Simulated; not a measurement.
# O2Si2Gd2, a composed functional +U: a self-consistent calculation at fixed positions

Program: an electronic-structure code (development build), plane waves with its own PAW datasets. The cell is a known structure type with other elements put in, at an estimated volume. It was generated, and needn't be a real material.

## Input

Lengths are in Å, energies in eV and positions fractional. Keys for the starting density, mixing and convergence are left out.

```yaml
crystal:
  lattice:
    - [4.0405, 0.0, 0.0]
    - [0.0, 4.0405, 0.0]
    - [0.0, 0.0, 6.376884]
  atoms:
    - { symbol: O, position: [0.75, 0.25, 0.0] }
    - { symbol: O, position: [0.25, 0.75, 0.0] }
    - { symbol: Si, position: [0.25, 0.25, 0.175] }
    - { symbol: Si, position: [0.75, 0.75, 0.825] }
    - { symbol: Gd, position: [0.25, 0.25, 0.679] }
    - { symbol: Gd, position: [0.75, 0.75, 0.321] }
kpoints:
  mp_grid: { grid: [5, 5, 3], shift: [0.0, 0.0, 0.5] }
magnetization:
  spin_polarized: false
scf:
  occupations: { method: cold, width: 0.0809 }
hamiltonian:
  pseudopotentials: { kind: paw }
  xc: { exchange: r2scan, correlation: pbesol }
  hubbard:
    projectors: all-electron-ortho-atomic
    sites:
      - { species: Gd, l: f, u_eff: 4.01 }
      - { species: O, l: p, u_eff: 1.9 }
basis:
  ecutwfc: 500
```

## Result

- Free energy: -21116.6970 eV per cell, -3519.4495 eV per atom (its zero depends on the PAW datasets)
- Energy extrapolated to zero smearing: -21116.6940 eV per cell
- Valence electrons: 56
- k-points at the start of the run: 38 (the crystal's symmetry wasn't imposed)
- Spin: not polarised

Electrons near each atom are the smooth valence density's integral over a sphere (radii in Å: O 0.95, Si 1.40, Gd 1.40). The spheres may overlap, only waves up to 11 Å⁻¹ are summed, and the values aren't ionic charges.

| Atom | Electrons |
|---|---|
| O 1 | 5.59 |
| O 2 | 5.59 |
| Si 3 | 3.05 |
| Si 4 | 3.05 |
| Gd 5 | 15.96 |
| Gd 6 | 15.96 |

Eigenvalues of the Hubbard occupation matrices (for one spin):

- O 1 2p: 0.80 0.80 0.82
- O 2 2p: 0.80 0.80 0.82
- Gd 5 4f: 0.00 0.00 0.00 0.97 0.97 0.97 0.98
- Gd 6 4f: 0.00 0.00 0.00 0.97 0.97 0.97 0.98

Long-wave Fourier components of the smooth valence density, as its integral over the cell times exp(-iG·r), in electrons:

| h k l | d, Å | Re | Im |
|---|---|---|---|
| 0 0 1 | 6.377 | 0.41 | 0.00 |
| 0 1 1 | 3.413 | 18.6 | 0.00 |
| 0 1 -1 | 3.413 | -18.6 | 0.00 |
| 1 0 1 | 3.413 | 18.6 | 0.00 |
| 1 0 -1 | 3.413 | -18.6 | 0.00 |
| 0 0 2 | 3.188 | -6.47 | 0.00 |
| 1 1 0 | 2.857 | -13.3 | 0.00 |
| 1 -1 0 | 2.857 | 13.3 | 0.00 |
| 1 1 1 | 2.607 | 15.7 | 0.00 |
| 1 1 -1 | 2.607 | 15.7 | 0.00 |
| 1 -1 1 | 2.607 | -15.7 | 0.00 |
| 1 -1 -1 | 2.607 | -15.7 | 0.00 |
| 0 1 2 | 2.503 | -14.5 | 0.00 |
| 0 1 -2 | 2.503 | 14.5 | 0.00 |

This state isn't known to be the ground state.
